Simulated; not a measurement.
# Ru4Th2, a composed functional: a self-consistent calculation at fixed positions

Program: an electronic-structure code (development build), plane waves with its own PAW datasets. The cell is a known structure type with other elements put in, then strained and with its atoms displaced. It was generated, and needn't be a real material.

## Input

Lengths are in Å, energies in eV and positions fractional. Keys for the starting density, mixing and convergence are left out.

```yaml
crystal:
  lattice:
    - [0.068185, 3.966721, 3.953598]
    - [4.091925, 0.066996, 3.954786]
    - [4.097275, 3.97326, 0.061646]
  atoms:
    - { symbol: Ru, position: [0.62826, 0.655389, 0.615989] }
    - { symbol: Ru, position: [0.081717, 0.701377, 0.585858] }
    - { symbol: Ru, position: [0.639474, 0.620953, 0.098681] }
    - { symbol: Ru, position: [0.622429, 0.123876, 0.65786] }
    - { symbol: Th, position: [0.998473, 0.998614, 0.994607] }
    - { symbol: Th, position: [0.228967, 0.282716, 0.253224] }
kpoints:
  mp_grid: { grid: [4, 4, 4], shift: [0.5, 0.0, 0.0] }
magnetization:
  spin_polarized: false
scf:
  occupations: { method: fermi_dirac }
  lower_state_search: "off"
hamiltonian:
  pseudopotentials: { kind: paw }
  xc: { exchange: r2scan, correlation: pbe }
basis:
  ecutwfc: 500
```

## Result

- Free energy: -50045.4770 eV per cell, -8340.9128 eV per atom (its zero depends on the PAW datasets)
- Energy extrapolated to zero smearing: -50045.3577 eV per cell
- Valence electrons: 88
- k-points at the start of the run: 32
- Spin: not polarised

Electrons near each atom are the smooth valence density's integral over a sphere (radii in Å: Ru 1.40, Th 1.40). The spheres may overlap, only waves up to 11 Å⁻¹ are summed, and the values aren't ionic charges.

| Atom | Electrons |
|---|---|
| Ru 1 | 15.10 |
| Ru 2 | 15.16 |
| Ru 3 | 15.09 |
| Ru 4 | 15.12 |
| Th 5 | 8.58 |
| Th 6 | 8.56 |

Long-wave Fourier components of the smooth valence density, as its integral over the cell times exp(-iG·r), in electrons:

| h k l | d, Å | Re | Im |
|---|---|---|---|
| 1 1 1 | 4.662 | -9.23 | -11.5 |
| 0 0 1 | 4.566 | -10.1 | 11.5 |
| 1 0 0 | 4.559 | -7.06 | 14.7 |
| 0 1 0 | 4.558 | -5.53 | 15.7 |
| 0 1 1 | 4.060 | -4.15 | 1.62 |
| 1 0 1 | 3.936 | -8.52 | -1.79 |
| 1 1 0 | 3.923 | -1.05 | 0.56 |
| 1 1 2 | 2.852 | 5.87 | -2.55 |
| 1 2 1 | 2.843 | 6.13 | 1.21 |
| 1 -1 0 | 2.800 | 8.39 | -4.76 |
| 2 1 1 | 2.800 | 6.75 | -2.30 |
| 1 0 -1 | 2.799 | 6.33 | 3.81 |
| 0 1 -1 | 2.757 | 3.76 | -9.39 |
| 1 2 2 | 2.460 | 10.9 | -13.2 |

This state isn't known to be the ground state.
